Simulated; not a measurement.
# Ag2Sc2, PBE: a self-consistent calculation at fixed positions

Program: an electronic-structure code (development build), plane waves with its own PAW datasets. The cell is a known structure type with other elements put in, then strained and with its atoms displaced. It was generated, and needn't be a real material.

## Input

Lengths are in Å, energies in eV and positions fractional. Keys for the starting density, mixing and convergence are left out.

```yaml
crystal:
  lattice:
    - [3.79199, -0.011086, -0.11057]
    - [1.911592, -5.579101, -0.128678]
    - [0.126017, -0.059456, -4.402555]
  atoms:
    - { symbol: Ag, position: [0.428078, 0.141344, 0.998572] }
    - { symbol: Ag, position: [0.57733, 0.851059, 0.50213] }
    - { symbol: Sc, position: [0.150226, 0.680902, 0.990468] }
    - { symbol: Sc, position: [0.827296, 0.33474, 0.489927] }
kpoints:
  mp_grid: { grid: [5, 3, 4], shift: [0.5, 0.5, 0.5] }
magnetization:
  spin_polarized: false
scf:
  occupations: { method: fermi_dirac, width: 0.0141 }
  lower_state_search: "off"
hamiltonian:
  pseudopotentials: { kind: paw }
  xc: pbe
basis:
  ecutwfc: 420
```

## Result

- Free energy: -19453.1758 eV per cell, -4863.2940 eV per atom (its zero depends on the PAW datasets)
- Energy extrapolated to zero smearing: -19453.1741 eV per cell
- Valence electrons: 60
- k-points at the start of the run: 30
- Spin: not polarised

Electrons near each atom are the smooth valence density's integral over a sphere (radii in Å: Ag 1.40, Sc 1.40). The spheres may overlap, only waves up to 11 Å⁻¹ are summed, and the values aren't ionic charges.

| Atom | Electrons |
|---|---|
| Ag 1 | 18.11 |
| Ag 2 | 18.14 |
| Sc 3 | 9.31 |
| Sc 4 | 9.30 |

Long-wave Fourier components of the smooth valence density, as its integral over the cell times exp(-iG·r), in electrons:

| h k l | d, Å | Re | Im |
|---|---|---|---|
| 0 1 0 | 5.572 | 12.0 | 0.91 |
| 0 0 1 | 4.396 | 0.01 | 0.32 |
| 1 1 0 | 3.591 | -18.3 | -0.02 |
| 1 0 0 | 3.581 | -17.7 | 0.97 |
| 0 1 1 | 3.496 | 0.32 | -9.43 |
| 0 1 -1 | 3.408 | 1.93 | -9.82 |
| 1 1 1 | 2.871 | -0.90 | 20.4 |
| 1 0 1 | 2.841 | 1.10 | -21.1 |
| 0 2 0 | 2.786 | -12.6 | 0.36 |
| 1 0 -1 | 2.716 | -0.07 | -19.9 |
| 1 1 -1 | 2.699 | 0.29 | 19.9 |
| 1 2 0 | 2.658 | -16.0 | 0.16 |
| 1 -1 0 | 2.646 | -15.3 | -1.16 |
| 0 2 1 | 2.382 | 0.60 | -28.1 |

This state isn't known to be the ground state.
